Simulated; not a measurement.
# F6Fe, PBE: a self-consistent calculation at fixed positions

Program: an electronic-structure code (development build), plane waves with its own PAW datasets. The system is an isolated atom, molecule or cluster in a periodic box.

## Input

Lengths are in Å, energies in eV and positions fractional. Keys for the starting density, mixing and convergence are left out.

```yaml
crystal:
  lattice:
    - [12.174498, 0.0, 0.0]
    - [0.0, 12.238633, 0.0]
    - [0.0, 0.0, 12.15096]
  atoms:
    - { symbol: F, position: [0.468087653, 0.352619233, 0.537950716] }
    - { symbol: F, position: [0.470322554, 0.559743036, 0.644836509] }
    - { symbol: F, position: [0.645523179, 0.48435429, 0.522609054] }
    - { symbol: F, position: [0.354476821, 0.519126889, 0.461462612] }
    - { symbol: F, position: [0.523534035, 0.446302601, 0.355163491] }
    - { symbol: F, position: [0.529298178, 0.647380767, 0.449899555] }
    - { symbol: Fe, position: [0.491453908, 0.49115552, 0.493370359], spin: 4 }
kpoints:
  mp_grid: { grid: [1, 1, 1], shift: [0.0, 0.0, 0.0] }
magnetization:
  spin_polarized: true
scf:
  occupations: { method: methfessel_paxton, width: 0.0144 }
hamiltonian:
  pseudopotentials: { kind: paw }
  xc: pbe
total_charge: 1
basis:
  ecutwfc: 420
```

## Result

- Free energy: -9311.5431 eV per cell, -1330.2204 eV per atom (its zero depends on the PAW datasets)
- Energy extrapolated to zero smearing: -9311.5431 eV per cell
- Valence electrons: 57
- k-points at the start of the run: 1
- Spin: collinear
- Total spin moment of the cell: about 5.0 μB

Electrons near each atom are the smooth valence density's integral over a sphere (radii in Å: F 0.96, Fe 1.40). The spheres may overlap, only waves up to 11 Å⁻¹ are summed, and the values aren't ionic charges. The spin moments are the program's own, from other spheres that don't overlap.

| Atom | Electrons | Spin moment, μB |
|---|---|---|
| F 1 | 6.47 | 0.23 |
| F 2 | 6.34 | 0.57 |
| F 3 | 6.39 | 0.49 |
| F 4 | 6.51 | 0.30 |
| F 5 | 6.47 | 0.24 |
| F 6 | 6.33 | 0.60 |
| Fe 7 | 16.74 | 2.09 |

Long-wave Fourier components of the smooth valence density, as its integral over the cell times exp(-iG·r), in electrons:

| h k l | d, Å | Re | Im |
|---|---|---|---|
| 0 1 0 | 12.239 | -49.5 | -0.49 |
| 1 0 0 | 12.175 | -50.2 | -1.18 |
| 0 0 1 | 12.151 | -49.8 | -1.82 |
| 1 1 0 | 8.631 | 42.9 | 1.60 |
| 1 -1 0 | 8.631 | 43.2 | 0.53 |
| 0 1 1 | 8.623 | 42.6 | 2.35 |
| 0 1 -1 | 8.623 | 43.7 | -0.96 |
| 1 0 1 | 8.600 | 43.8 | 2.54 |
| 1 0 -1 | 8.600 | 43.0 | -0.57 |
| 1 1 1 | 7.037 | -36.1 | -2.92 |
| 1 1 -1 | 7.037 | -37.3 | -0.28 |
| 1 -1 1 | 7.037 | -38.1 | -1.64 |
| 1 -1 -1 | 7.037 | -36.8 | 1.32 |
| 0 2 0 | 6.119 | 32.8 | 0.99 |

This state isn't known to be the ground state.
